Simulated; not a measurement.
# Cu2O4Ca4Br4, PBE +U: a self-consistent calculation at fixed positions

Program: an electronic-structure code (development build), plane waves with its own PAW datasets. The cell matches entry 2002175 of the Crystallography Open Database, at 1.003 times its volume per atom.

## Input

Lengths are in Å, energies in eV and positions fractional. Keys for the starting density, mixing and convergence are left out.

```yaml
crystal:
  lattice:
    - [0.0, 3.87871033, 0.0]
    - [1.93935517, -1.93935517, 8.64026519]
    - [-3.87871033, 0.0, 17.28053038]
  atoms:
    - { symbol: Cu, position: [0.0, 0.0, 0.0], spin: -3.0 }
    - { symbol: Cu, position: [0.5, 0.0, 0.5], spin: 3.0 }
    - { symbol: O, position: [0.0, 0.0, 0.5] }
    - { symbol: O, position: [0.5, 0.0, 0.0] }
    - { symbol: O, position: [0.25, 0.5, 0.75] }
    - { symbol: O, position: [0.75, 0.5, 0.25] }
    - { symbol: Ca, position: [0.20485, 0.4097, 0.20485] }
    - { symbol: Ca, position: [0.70485, 0.4097, 0.70485] }
    - { symbol: Ca, position: [0.29515, 0.5903, 0.29515] }
    - { symbol: Ca, position: [0.79515, 0.5903, 0.79515] }
    - { symbol: Br, position: [0.08535, 0.1707, 0.08535] }
    - { symbol: Br, position: [0.58535, 0.1707, 0.58535] }
    - { symbol: Br, position: [0.41465, 0.8293, 0.41465] }
    - { symbol: Br, position: [0.91465, 0.8293, 0.91465] }
kpoints:
  mp_grid: { grid: [5, 5, 3], shift: [0.0, 0.0, 0.5] }
magnetization:
  spin_polarized: true
scf:
  occupations: { method: fermi_dirac, width: 0.1023 }
  lower_state_search: "off"
hamiltonian:
  pseudopotentials: { kind: paw }
  xc: pbe
  hubbard:
    projectors: atomic
    sites:
      - { species: Cu, l: d, u_eff: 1.48 }
      - { species: O, l: p, u_eff: 3.39 }
basis:
  ecutwfc: 420
```

## Result

- Free energy: -33933.5988 eV per cell, -2423.8285 eV per atom (its zero depends on the PAW datasets)
- Valence electrons: 130
- Spin: collinear
- Total spin moment of the cell: about 0.0 μB

Electrons near each atom are the smooth valence density's integral over a sphere (radii in Å: Cu 1.40, O 0.95, Ca 1.40, Br 1.40). The spheres may overlap, only waves up to 11 Å⁻¹ are summed, and the values aren't ionic charges. The spin moments are the program's own, from other spheres that don't overlap.

| Atom | Electrons | Spin moment, μB |
|---|---|---|
| Cu 1 | 19.20 | -0.08 |
| Cu 2 | 19.20 | 0.08 |
| O 3 | 5.73 | 0.01 |
| O 4 | 5.73 | -0.01 |
| O 5 | 5.73 | 0.00 |
| O 6 | 5.73 | 0.00 |
| Ca 7 | 8.45 | 0.00 |
| Ca 8 | 8.45 | 0.00 |
| Ca 9 | 8.45 | 0.00 |
| Ca 10 | 8.45 | 0.00 |
| Br 11 | 6.11 | 0.00 |
| Br 12 | 6.11 | 0.00 |
| Br 13 | 6.11 | 0.00 |
| Br 14 | 6.11 | 0.00 |

Long-wave Fourier components of the smooth valence density, as its integral over the cell times exp(-iG·r), in electrons:

| h k l | d, Å | Re | Im |
|---|---|---|---|
| 0 1 2 | 8.640 | 61.5 | 0.00 |
| 0 2 4 | 4.320 | 28.3 | 0.00 |
| 0 1 0 | 3.784 | 17.0 | 0.00 |
| 0 0 2 | 3.784 | 17.0 | 0.00 |
| 1 0 1 | 3.784 | 17.0 | 0.00 |
| 1 -1 -1 | 3.784 | 17.0 | 0.00 |
| 0 2 2 | 3.217 | 19.7 | 0.00 |
| 0 1 4 | 3.217 | 19.7 | 0.00 |
| 1 1 3 | 3.217 | 19.7 | 0.00 |
| 1 -2 -3 | 3.217 | 19.7 | 0.00 |
| 0 3 6 | 2.880 | 35.3 | 0.00 |
| 1 0 -1 | 2.743 | 40.9 | 0.00 |
| 1 -1 1 | 2.743 | 40.9 | 0.00 |
| 1 1 1 | 2.614 | 14.6 | 0.00 |

This state isn't known to be the ground state.
